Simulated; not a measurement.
# WP2, ωPBEh: a self-consistent calculation at fixed positions

Program: an electronic-structure code (development build), plane waves with its own PAW datasets. The cell is a known structure type with other elements put in, at an estimated volume. It was generated, and needn't be a real material.

## Input

Lengths are in Å, energies in eV and positions fractional. Keys for the starting density, mixing and convergence are left out.

```yaml
crystal:
  lattice:
    - [0.0, 3.334928, 0.0]
    - [3.334928, 0.0, 0.0]
    - [1.667464, 1.667464, -4.480054]
  atoms:
    - { symbol: W, position: [0.0, 0.0, 0.0], spin: 1.0 }
    - { symbol: P, position: [0.333, 0.333, 0.334] }
    - { symbol: P, position: [0.667, 0.667, 0.666] }
kpoints:
  mp_grid: { grid: [6, 6, 4], shift: [0, 0, 0] }
magnetization:
  spin_polarized: true
scf:
  occupations: { method: fermi_dirac, width: 0.0203 }
hamiltonian:
  pseudopotentials: { kind: paw }
  xc: wpbeh
basis:
  ecutwfc: 420
```

## Result

- Free energy: -11887.8146 eV per cell, -3962.6049 eV per atom (its zero depends on the PAW datasets)
- Energy extrapolated to zero smearing: -11887.8142 eV per cell
- Valence electrons: 24
- k-points at the start of the run: 47
- Spin: collinear, with every site's spin moment under 0.01 μB

Electrons near each atom are the smooth valence density's integral over a sphere (radii in Å: W 1.40, P 1.39). The spheres may overlap, only waves up to 11 Å⁻¹ are summed, and the values aren't ionic charges.

| Atom | Electrons |
|---|---|
| W 1 | 12.06 |
| P 2 | 4.41 |
| P 3 | 4.41 |

Long-wave Fourier components of the smooth valence density, as its integral over the cell times exp(-iG·r), in electrons:

| h k l | d, Å | Re | Im |
|---|---|---|---|
| 0 0 1 | 4.480 | 7.04 | 0.00 |
| 0 1 0 | 3.126 | 5.68 | 0.00 |
| 0 1 1 | 3.126 | 5.68 | 0.00 |
| 1 0 0 | 3.126 | 5.68 | 0.00 |
| 1 0 1 | 3.126 | 5.68 | 0.00 |
| 1 1 1 | 2.358 | 6.79 | 0.00 |
| 1 -1 0 | 2.358 | 6.78 | 0.00 |
| 0 0 2 | 2.240 | 3.97 | 0.00 |
| 0 1 2 | 2.225 | 5.88 | 0.00 |
| 0 1 -1 | 2.225 | 5.89 | 0.00 |
| 1 0 2 | 2.225 | 5.88 | 0.00 |
| 1 0 -1 | 2.225 | 5.89 | 0.00 |
| 1 1 0 | 2.087 | 3.74 | 0.00 |
| 1 1 2 | 2.087 | 3.73 | 0.00 |

This state isn't known to be the ground state.
